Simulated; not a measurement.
# LuPd, a composed functional: a self-consistent calculation at fixed positions

Program: an electronic-structure code (development build), plane waves with its own PAW datasets. The cell is a known structure type with other elements put in, then strained and with its atoms displaced. It was generated, and needn't be a real material.

## Input

Lengths are in Å, energies in eV and positions fractional. Keys for the starting density, mixing and convergence are left out.

```yaml
crystal:
  lattice:
    - [3.357878, -0.049515, 0.028168]
    - [-0.049515, 3.301008, 0.049144]
    - [0.028168, 0.049144, 3.368352]
  atoms:
    - { symbol: Lu, position: [0.993052, 0.997464, 0.961645] }
    - { symbol: Pd, position: [0.487126, 0.57231, 0.473926], spin: 1.0 }
kpoints:
  mp_grid: { grid: [3, 3, 3], shift: [0, 0, 0] }
magnetization:
  spin_polarized: true
scf:
  occupations: { method: gaussian, width: 0.0102 }
  lower_state_search: full
hamiltonian:
  pseudopotentials: { kind: paw }
  xc:
    exchange: pbe
    correlation: pbe
    exx: { coeff: 0.449, omega: 0.131 }
basis:
  ecutwfc: 420
```

## Result

The hybrid ran on the mesh above. Its free energy and density were then corrected to a 5×6×5 mesh, by adding the change that a PBE run showed between the two meshes.

- Free energy: -21711.4095 eV per cell, -10855.7047 eV per atom (its zero depends on the PAW datasets)
- Valence electrons: 43
- Spin: collinear
- Total spin moment of the cell: about 0.0 μB

Electrons near each atom are the smooth valence density's integral over a sphere (radii in Å: Lu 1.40, Pd 1.40). The spheres may overlap, only waves up to 11 Å⁻¹ are summed, and the values aren't ionic charges. The spin moments are the program's own, from other spheres that don't overlap.

| Atom | Electrons | Spin moment, μB |
|---|---|---|
| Lu 1 | 22.98 | 0.25 |
| Pd 2 | 17.58 | 0.26 |

Long-wave Fourier components of the smooth valence density, as its integral over the cell times exp(-iG·r), in electrons:

| h k l | d, Å | Re | Im |
|---|---|---|---|
| 0 0 1 | 3.367 | 5.13 | 2.28 |
| 1 0 0 | 3.356 | 5.51 | -0.23 |
| 0 1 0 | 3.299 | 6.78 | 5.85 |
| 1 0 1 | 2.398 | 23.3 | 6.42 |
| 0 1 1 | 2.392 | 23.2 | 1.05 |
| 1 -1 0 | 2.389 | 22.8 | 5.19 |
| 1 0 -1 | 2.357 | 23.5 | -3.62 |
| 0 1 -1 | 2.322 | 21.4 | -8.47 |
| 1 1 0 | 2.318 | 22.8 | -2.45 |
| 1 -1 -1 | 1.957 | 5.49 | -5.18 |
| 1 -1 1 | 1.940 | 6.46 | -1.24 |
| 1 1 1 | 1.939 | 4.87 | 5.07 |
| 1 1 -1 | 1.881 | 5.94 | 1.25 |
| 0 0 2 | 1.683 | 14.2 | 6.48 |

This state isn't known to be the ground state.
